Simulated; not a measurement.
# K2NaAlF6, r2SCAN: a self-consistent calculation at fixed positions

Program: an electronic-structure code (development build), plane waves with its own PAW datasets. The cell is a known structure type with other elements put in, at an estimated volume, with no exact symmetry. It was generated, and needn't be a real material.

## Input

Lengths are in Å, energies in eV and positions fractional. Keys for the starting density, mixing and convergence are left out.

```yaml
crystal:
  lattice:
    - [0.00833654, 3.9793686, 3.97391522]
    - [3.96621453, 0.00924759, 3.97300517]
    - [3.96346946, 3.97571347, 0.01199166]
  atoms:
    - { symbol: K, position: [0.217004, 0.259584, 0.312554] }
    - { symbol: K, position: [0.780178, 0.72504, 0.730172] }
    - { symbol: Na, position: [0.529592, 0.524472, 0.442197] }
    - { symbol: Al, position: [0.011942, 0.995898, 0.014181] }
    - { symbol: F, position: [0.802936, 0.235754, 0.220573] }
    - { symbol: F, position: [0.208876, 0.812532, 0.24052] }
    - { symbol: F, position: [0.222076, 0.755083, 0.813992] }
    - { symbol: F, position: [0.771697, 0.234059, 0.772682] }
    - { symbol: F, position: [0.23314, 0.213962, 0.78048] }
    - { symbol: F, position: [0.740928, 0.77266, 0.281958] }
kpoints:
  mp_grid: { grid: [4, 4, 4], shift: [0.5, 0.5, 0.5] }
magnetization:
  spin_polarized: false
scf:
  occupations: { method: cold, width: 0.0139 }
  lower_state_search: "off"
hamiltonian:
  pseudopotentials: { kind: paw }
  xc: r2scan
basis:
  ecutwfc: 500
```

## Result

- Free energy: -9988.6852 eV per cell, -998.8685 eV per atom (its zero depends on the PAW datasets)
- Energy extrapolated to zero smearing: -9988.6852 eV per cell
- Valence electrons: 72
- k-points at the start of the run: 32
- Spin: not polarised

Electrons near each atom are the smooth valence density's integral over a sphere (radii in Å: K 1.40, Na 1.40, Al 1.40, F 0.96). The spheres may overlap, only waves up to 11 Å⁻¹ are summed, and the values aren't ionic charges.

| Atom | Electrons |
|---|---|
| K 1 | 7.88 |
| K 2 | 7.88 |
| Na 3 | 8.98 |
| Al 4 | 5.10 |
| F 5 | 6.84 |
| F 6 | 6.86 |
| F 7 | 6.81 |
| F 8 | 6.78 |
| F 9 | 6.83 |
| F 10 | 6.81 |

Long-wave Fourier components of the smooth valence density, as the integral over the cell of the density times exp(-iG·r), in electrons:

| h k l | d, Å | Re | Im |
|---|---|---|---|
| 1 1 1 | 4.592 | 0.49 | -0.98 |
| 1 0 0 | 4.579 | 2.42 | 1.30 |
| 0 1 0 | 4.578 | -1.52 | 0.75 |
| 0 0 1 | 4.574 | -4.38 | -2.77 |
| 1 0 1 | 3.973 | 8.51 | -1.29 |
| 1 1 0 | 3.967 | 7.95 | -6.39 |
| 0 1 1 | 3.961 | 9.09 | -0.78 |
| 2 1 1 | 2.812 | 5.69 | -3.72 |
| 1 2 1 | 2.807 | 5.61 | -2.33 |
| 1 1 2 | 2.807 | 4.84 | 2.17 |
| 1 -1 0 | 2.803 | 6.78 | -1.11 |
| 0 1 -1 | 2.803 | 5.19 | -1.50 |
| 1 0 -1 | 2.799 | 5.40 | -4.34 |
| 2 1 2 | 2.398 | -7.33 | -1.43 |

This state isn't known to be the ground state.
